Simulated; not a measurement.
# F2Ba2As2Ni, r2SCAN: a self-consistent calculation at fixed positions

Program: an electronic-structure code (development build), plane waves with its own PAW datasets. The cell is a known structure type with other elements put in, then strained and with its atoms displaced. It was generated, and needn't be a real material.

## Input

Lengths are in Å, energies in eV and positions fractional. Keys for the starting density, mixing and convergence are left out.

```yaml
crystal:
  lattice:
    - [-0.032443, 4.364468, -0.017459]
    - [4.360745, -0.032443, -0.098994]
    - [2.33209, 2.19563, -7.47881]
  atoms:
    - { symbol: F, position: [0.753101, 0.236377, 0.475086] }
    - { symbol: F, position: [0.249771, 0.788931, 0.512193] }
    - { symbol: Ba, position: [0.40683, 0.330176, 0.277622] }
    - { symbol: Ba, position: [0.637631, 0.651249, 0.735929] }
    - { symbol: As, position: [0.51956, 0.050373, 0.982819] }
    - { symbol: As, position: [0.970284, 0.550003, 0.997409] }
    - { symbol: Ni, position: [0.976888, 0.995521, 0.005002] }
kpoints:
  mp_grid: { grid: [4, 4, 3], shift: [0.5, 0.0, 0.5] }
magnetization:
  spin_polarized: false
scf:
  occupations: { method: fermi_dirac }
  lower_state_search: "off"
hamiltonian:
  pseudopotentials: { kind: paw }
  xc: r2scan
basis:
  ecutwfc: 500
```

## Result

- Free energy: -29127.3386 eV per cell, -4161.0484 eV per atom (its zero depends on the PAW datasets)
- Energy extrapolated to zero smearing: -29127.2770 eV per cell
- Valence electrons: 82
- k-points at the start of the run: 24
- Spin: not polarised

Electrons near each atom are the smooth valence density's integral over a sphere (radii in Å: F 0.96, Ba 1.40, As 1.40, Ni 1.38). The spheres may overlap, only waves up to 11 Å⁻¹ are summed, and the values aren't ionic charges.

| Atom | Electrons |
|---|---|
| F 1 | 6.72 |
| F 2 | 6.72 |
| Ba 3 | 7.50 |
| Ba 4 | 7.54 |
| As 5 | 14.64 |
| As 6 | 14.78 |
| Ni 7 | 18.57 |

Long-wave Fourier components of the smooth valence density, as its integral over the cell times exp(-iG·r), in electrons:

| h k l | d, Å | Re | Im |
|---|---|---|---|
| 0 0 1 | 7.415 | 29.2 | 0.74 |
| 0 1 1 | 4.233 | 3.61 | 1.03 |
| 1 0 1 | 4.196 | 10.3 | 5.54 |
| 1 0 0 | 4.177 | 7.08 | 7.11 |
| 0 1 0 | 4.130 | 11.6 | -0.10 |
| 0 0 2 | 3.707 | 39.9 | 3.63 |
| 0 1 2 | 3.345 | 25.3 | 1.27 |
| 1 0 2 | 3.285 | 18.4 | 0.75 |
| 1 0 -1 | 3.258 | 18.5 | 6.27 |
| 0 1 -1 | 3.197 | 20.0 | 0.63 |
| 1 -1 0 | 3.107 | -9.70 | -7.58 |
| 1 1 1 | 3.060 | -10.0 | 6.18 |
| 1 -1 -1 | 2.893 | 6.11 | -3.31 |
| 1 1 2 | 2.867 | 3.37 | 4.65 |

This state isn't known to be the ground state.
